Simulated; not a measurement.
# Y2Zn2Cl2, r2SCAN: a self-consistent calculation at fixed positions

Program: an electronic-structure code (development build), plane waves with its own PAW datasets. The cell is a known structure type with other elements put in, at an estimated volume. It was generated, and needn't be a real material.

## Input

Lengths are in Å, energies in eV and positions fractional. Keys for the starting density, mixing and convergence are left out.

```yaml
crystal:
  lattice:
    - [4.026297, 0.0, 0.0]
    - [0.0, 4.026297, 0.0]
    - [0.0, 0.0, 6.805402]
  atoms:
    - { symbol: "Y", position: [0.0, 0.5, 0.18] }
    - { symbol: "Y", position: [0.5, 0.0, 0.82] }
    - { symbol: Zn, position: [0.0, 0.0, 0.0] }
    - { symbol: Zn, position: [0.5, 0.5, 0.0] }
    - { symbol: Cl, position: [0.0, 0.5, 0.64] }
    - { symbol: Cl, position: [0.5, 0.0, 0.36] }
kpoints:
  mp_grid: { grid: [5, 5, 3], shift: [0.5, 0.5, 0.5] }
magnetization:
  spin_polarized: false
scf:
  occupations: { method: fermi_dirac }
  lower_state_search: "off"
hamiltonian:
  pseudopotentials: { kind: paw }
  xc: r2scan
basis:
  ecutwfc: 500
```

## Result

- Free energy: -16536.2555 eV per cell, -2756.0426 eV per atom (its zero depends on the PAW datasets)
- Energy extrapolated to zero smearing: -16536.1924 eV per cell
- Valence electrons: 60
- k-points at the start of the run: 12
- Spin: not polarised

Electrons near each atom are the smooth valence density's integral over a sphere (radii in Å: Y 1.40, Zn 1.40, Cl 1.28). The spheres may overlap, only waves up to 11 Å⁻¹ are summed, and the values aren't ionic charges.

| Atom | Electrons |
|---|---|
| Y 1 | 9.41 |
| Y 2 | 9.41 |
| Zn 3 | 12.16 |
| Zn 4 | 12.16 |
| Cl 5 | 6.23 |
| Cl 6 | 6.23 |

Long-wave Fourier components of the smooth valence density, as its integral over the cell times exp(-iG·r), in electrons:

| h k l | d, Å | Re | Im |
|---|---|---|---|
| 0 0 1 | 6.805 | 22.3 | 0.00 |
| 0 1 1 | 3.465 | 0.00 | 4.60 |
| 0 1 -1 | 3.465 | 0.00 | -4.60 |
| 1 0 1 | 3.465 | 0.00 | -4.60 |
| 1 0 -1 | 3.465 | 0.00 | 4.60 |
| 0 0 2 | 3.403 | 9.29 | 0.00 |
| 1 1 0 | 2.847 | -0.14 | 0.00 |
| 1 -1 0 | 2.847 | -0.14 | 0.00 |
| 1 1 1 | 2.627 | 15.3 | 0.00 |
| 1 1 -1 | 2.627 | 15.3 | 0.00 |
| 1 -1 1 | 2.627 | 15.3 | 0.00 |
| 1 -1 -1 | 2.627 | 15.3 | 0.00 |
| 0 1 2 | 2.599 | 0.00 | 12.3 |
| 0 1 -2 | 2.599 | 0.00 | -12.3 |

This state isn't known to be the ground state.
